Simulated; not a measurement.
# Ba2Si2Zn2, a composed functional: a self-consistent calculation at fixed positions

Program: an electronic-structure code (development build), plane waves with its own PAW datasets. The cell matches entry 1527803 of the Crystallography Open Database, at 0.998 times its volume per atom.

## Input

Lengths are in Å, energies in eV and positions fractional. Keys for the starting density, mixing and convergence are left out.

```yaml
crystal:
  lattice:
    - [2.192351, 3.79726, 0.0]
    - [-2.192351, 3.79726, 0.0]
    - [0.0, 0.0, 9.677928]
  atoms:
    - { symbol: Ba, position: [0.0, 0.0, 0.0] }
    - { symbol: Ba, position: [0.0, 0.0, 0.5] }
    - { symbol: Si, position: [0.3333, 0.3334, 0.25] }
    - { symbol: Si, position: [0.6666, 0.6667, 0.75] }
    - { symbol: Zn, position: [0.3333, 0.3334, 0.75] }
    - { symbol: Zn, position: [0.6666, 0.6667, 0.25] }
kpoints:
  mp_grid: { grid: [5, 5, 2], shift: [0.0, 0.0, 0.5] }
magnetization:
  spin_polarized: false
scf:
  occupations: { method: gaussian, width: 0.2068 }
  lower_state_search: "off"
hamiltonian:
  pseudopotentials: { kind: paw }
  xc: { exchange: r2scan, correlation: pbesol }
basis:
  ecutwfc: 500
```

## Result

- Free energy: -19896.0552 eV per cell, -3316.0092 eV per atom (its zero depends on the PAW datasets)
- Energy extrapolated to zero smearing: -19896.0377 eV per cell
- Valence electrons: 52
- k-points at the start of the run: 9
- Spin: not polarised

Electrons near each atom are the smooth valence density's integral over a sphere (radii in Å: Ba 1.40, Si 1.40, Zn 1.40). The spheres may overlap, only waves up to 11 Å⁻¹ are summed, and the values aren't ionic charges.

| Atom | Electrons |
|---|---|
| Ba 1 | 7.38 |
| Ba 2 | 7.38 |
| Si 3 | 3.30 |
| Si 4 | 3.30 |
| Zn 5 | 11.32 |
| Zn 6 | 11.32 |

Long-wave Fourier components of the smooth valence density, as its integral over the cell times exp(-iG·r), in electrons:

| h k l | d, Å | Re | Im |
|---|---|---|---|
| 0 0 2 | 4.839 | -13.4 | 0.00 |
| 0 1 0 | 3.797 | -1.65 | 0.00 |
| 1 0 0 | 3.797 | -1.65 | 0.00 |
| 1 1 0 | 3.797 | -1.65 | 0.00 |
| 0 1 1 | 3.535 | 12.9 | 0.00 |
| 0 1 -1 | 3.535 | -12.9 | 0.00 |
| 1 0 1 | 3.535 | 12.9 | 0.00 |
| 1 0 -1 | 3.535 | -12.9 | 0.00 |
| 1 1 1 | 3.535 | -12.9 | 0.00 |
| 1 1 -1 | 3.535 | 12.9 | 0.00 |
| 0 1 2 | 2.987 | 16.3 | 0.00 |
| 0 1 -2 | 2.987 | 16.3 | 0.00 |
| 1 0 2 | 2.987 | 16.3 | 0.00 |
| 1 0 -2 | 2.987 | 16.3 | 0.00 |

This state isn't known to be the ground state.
